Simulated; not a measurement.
# Rb2Al2P8, r2SCAN: a self-consistent calculation at fixed positions

Program: an electronic-structure code (development build), plane waves with its own PAW datasets. The cell is a known structure type with other elements put in, at an estimated volume. It was generated, and needn't be a real material.

## Input

Lengths are in Å, energies in eV and positions fractional. Keys for the starting density, mixing and convergence are left out.

```yaml
crystal:
  lattice:
    - [5.529377, 0.0, 0.0]
    - [0.0, 5.529377, 0.0]
    - [0.0, 0.0, 6.771078]
  atoms:
    - { symbol: Rb, position: [0.0, 0.5, 0.5] }
    - { symbol: Rb, position: [0.5, 0.0, 0.5] }
    - { symbol: Al, position: [0.0, 0.0, 0.0] }
    - { symbol: Al, position: [0.5, 0.5, 0.0] }
    - { symbol: P, position: [0.2801, 0.2199, 0.0] }
    - { symbol: P, position: [0.7801, 0.2801, 0.0] }
    - { symbol: P, position: [0.7199, 0.7801, 0.0] }
    - { symbol: P, position: [0.2199, 0.7199, 0.0] }
    - { symbol: P, position: [0.0, 0.0, 0.2771] }
    - { symbol: P, position: [0.5, 0.5, 0.7229] }
    - { symbol: P, position: [0.0, 0.0, 0.7229] }
    - { symbol: P, position: [0.5, 0.5, 0.2771] }
kpoints:
  mp_grid: { grid: [3, 3, 3], shift: [0.0, 0.0, 0.0] }
magnetization:
  spin_polarized: false
scf:
  occupations: { method: tetrahedron }
  lower_state_search: "off"
hamiltonian:
  pseudopotentials: { kind: paw }
  xc: r2scan
basis:
  ecutwfc: 500
```

## Result

- Free energy: -13685.8052 eV per cell, -1140.4838 eV per atom (its zero depends on the PAW datasets)
- Valence electrons: 64
- k-points at the start of the run: 6
- Spin: not polarised

Electrons near each atom are the smooth valence density's integral over a sphere (radii in Å: Rb 1.40, Al 1.40, P 1.39). The spheres may overlap, only waves up to 11 Å⁻¹ are summed, and the values aren't ionic charges.

| Atom | Electrons |
|---|---|
| Rb 1 | 7.57 |
| Rb 2 | 7.57 |
| Al 3 | 5.68 |
| Al 4 | 5.68 |
| P 5 | 4.97 |
| P 6 | 4.97 |
| P 7 | 4.97 |
| P 8 | 4.97 |
| P 9 | 4.73 |
| P 10 | 4.73 |
| P 11 | 4.73 |
| P 12 | 4.73 |

Long-wave Fourier components of the smooth valence density, as its integral over the cell times exp(-iG·r), in electrons:

| h k l | d, Å | Re | Im |
|---|---|---|---|
| 0 0 1 | 6.771 | 3.14 | 0.00 |
| 1 1 0 | 3.910 | 2.43 | 0.00 |
| 1 -1 0 | 3.910 | 2.43 | 0.00 |
| 1 1 1 | 3.386 | 9.75 | 0.00 |
| 1 1 -1 | 3.386 | 9.75 | 0.00 |
| 1 -1 1 | 3.386 | 9.75 | 0.00 |
| 1 -1 -1 | 3.386 | 9.75 | 0.00 |
| 0 0 2 | 3.385 | 12.0 | 0.00 |
| 0 2 0 | 2.765 | 8.91 | 0.00 |
| 2 0 0 | 2.765 | 8.91 | 0.00 |
| 0 2 1 | 2.560 | -10.9 | 0.00 |
| 0 2 -1 | 2.560 | -10.9 | 0.00 |
| 2 0 1 | 2.560 | -10.9 | 0.00 |
| 2 0 -1 | 2.560 | -10.9 | 0.00 |

This state isn't known to be the ground state.
